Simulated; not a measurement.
# O2NaGa, a composed functional: a self-consistent calculation at fixed positions

Program: an electronic-structure code (development build), plane waves with its own PAW datasets. The cell is a known structure type with other elements put in, at an estimated volume. It was generated, and needn't be a real material.

## Input

Lengths are in Å, energies in eV and positions fractional. Keys for the starting density, mixing and convergence are left out.

```yaml
crystal:
  lattice:
    - [1.569945, 2.71922, 0.0]
    - [-1.569945, 2.71922, 0.0]
    - [0.0, -1.812813, 5.155043]
  atoms:
    - { symbol: O, position: [0.25, 0.25, 0.75] }
    - { symbol: O, position: [0.75, 0.75, 0.25] }
    - { symbol: Na, position: [0.5, 0.5, 0.5] }
    - { symbol: Ga, position: [0.0, 0.0, 0.0] }
kpoints:
  mp_grid: { grid: [7, 7, 4], shift: [0.5, 0.5, 0.0] }
magnetization:
  spin_polarized: false
scf:
  occupations: { method: methfessel_paxton, width: 0.1274 }
  lower_state_search: "off"
hamiltonian:
  pseudopotentials: { kind: paw }
  xc:
    exchange: { pbe: { weight: 1.0, kappa: 1.033, mu: 0.1384 } }
    correlation: lda
basis:
  ecutwfc: 420
```

## Result

- Free energy: -6407.8505 eV per cell, -1601.9626 eV per atom (its zero depends on the PAW datasets)
- Energy extrapolated to zero smearing: -6407.8505 eV per cell
- Valence electrons: 34
- k-points at the start of the run: 60
- Spin: not polarised

Electrons near each atom are the smooth valence density's integral over a sphere (radii in Å: O 0.95, Na 1.40, Ga 1.40). The spheres may overlap, only waves up to 11 Å⁻¹ are summed, and the values aren't ionic charges.

| Atom | Electrons |
|---|---|
| O 1 | 5.61 |
| O 2 | 5.61 |
| Na 3 | 8.87 |
| Ga 4 | 11.94 |

Long-wave Fourier components of the smooth valence density, as the integral over the cell of the density times exp(-iG·r), in electrons:

| h k l | d, Å | Re | Im |
|---|---|---|---|
| 0 0 1 | 5.155 | 3.14 | 0.00 |
| 0 1 0 | 2.678 | 2.08 | 0.00 |
| 1 0 0 | 2.678 | 2.08 | 0.00 |
| 1 1 -1 | 2.678 | 2.08 | 0.00 |
| 0 0 2 | 2.578 | 6.47 | 0.00 |
| 0 1 -1 | 2.565 | 6.44 | 0.00 |
| 1 0 -1 | 2.565 | 6.44 | 0.00 |
| 1 1 0 | 2.565 | 6.44 | 0.00 |
| 0 1 1 | 2.224 | 20.2 | 0.00 |
| 1 0 1 | 2.224 | 20.2 | 0.00 |
| 1 1 -2 | 2.224 | 20.2 | 0.00 |
| 0 1 -2 | 2.042 | 1.68 | 0.00 |
| 1 0 -2 | 2.042 | 1.68 | 0.00 |
| 1 1 1 | 2.042 | 1.68 | 0.00 |

This state isn't known to be the ground state.
